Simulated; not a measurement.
# Si6Nb3, r2SCAN: a self-consistent calculation at fixed positions

Program: an electronic-structure code (development build), plane waves with its own PAW datasets. The cell is strained, with displaced atoms. It was generated, and needn't be a real material.

## Input

Lengths are in Å, energies in eV and positions fractional. Keys for the starting density, mixing and convergence are left out.

```yaml
crystal:
  lattice:
    - [4.709338, -0.013628, 0.007439]
    - [-2.366471, 4.02418, -0.010888]
    - [0.010224, -0.011376, 6.431632]
  atoms:
    - { symbol: Si, position: [0.173203, 0.329701, 0.995032] }
    - { symbol: Si, position: [0.837978, 0.17056, 0.666771] }
    - { symbol: Si, position: [0.666175, 0.826682, 0.33232] }
    - { symbol: Si, position: [0.845314, 0.682202, 0.995886] }
    - { symbol: Si, position: [0.142931, 0.814226, 0.66236] }
    - { symbol: Si, position: [0.327955, 0.18216, 0.32761] }
    - { symbol: Nb, position: [0.505808, 0.012714, 0.988859] }
    - { symbol: Nb, position: [0.515865, 0.506719, 0.671319] }
    - { symbol: Nb, position: [0.013657, 0.504604, 0.338332] }
kpoints:
  mp_grid: { grid: [5, 5, 3], shift: [0.5, 0.5, 0.5] }
magnetization:
  spin_polarized: false
scf:
  occupations: { method: fermi_dirac }
  lower_state_search: "off"
hamiltonian:
  pseudopotentials: { kind: paw }
  xc: r2scan
basis:
  ecutwfc: 500
```

## Result

- Free energy: -17529.2659 eV per cell, -1947.6962 eV per atom (its zero depends on the PAW datasets)
- Energy extrapolated to zero smearing: -17529.2197 eV per cell
- Valence electrons: 63
- k-points at the start of the run: 38
- Spin: not polarised

Electrons near each atom are the smooth valence density's integral over a sphere (radii in Å: Si 1.40, Nb 1.40). The spheres may overlap, only waves up to 11 Å⁻¹ are summed, and the values aren't ionic charges.

| Atom | Electrons |
|---|---|
| Si 1 | 3.88 |
| Si 2 | 3.92 |
| Si 3 | 3.81 |
| Si 4 | 3.88 |
| Si 5 | 3.93 |
| Si 6 | 3.82 |
| Nb 7 | 11.80 |
| Nb 8 | 11.88 |
| Nb 9 | 11.85 |

Long-wave Fourier components of the smooth valence density, as its integral over the cell times exp(-iG·r), in electrons:

| h k l | d, Å | Re | Im |
|---|---|---|---|
| 0 0 1 | 6.432 | -0.01 | 1.21 |
| 1 -1 0 | 4.073 | -6.45 | -0.36 |
| 1 0 0 | 4.053 | -6.48 | 0.44 |
| 0 1 0 | 4.017 | -7.21 | 0.02 |
| 1 -1 1 | 3.448 | -5.01 | 9.91 |
| 1 -1 -1 | 3.434 | -6.73 | -10.8 |
| 1 0 1 | 3.430 | -8.35 | -11.2 |
| 1 0 -1 | 3.427 | -5.44 | 11.4 |
| 0 1 -1 | 3.413 | 13.1 | -1.19 |
| 0 1 1 | 3.402 | 12.8 | -0.70 |
| 0 0 2 | 3.216 | -0.08 | 1.56 |
| 1 -1 2 | 2.530 | -6.08 | -9.43 |
| 1 0 2 | 2.520 | -3.38 | 7.70 |
| 1 -1 -2 | 2.518 | -4.88 | 8.90 |

This state isn't known to be the ground state.
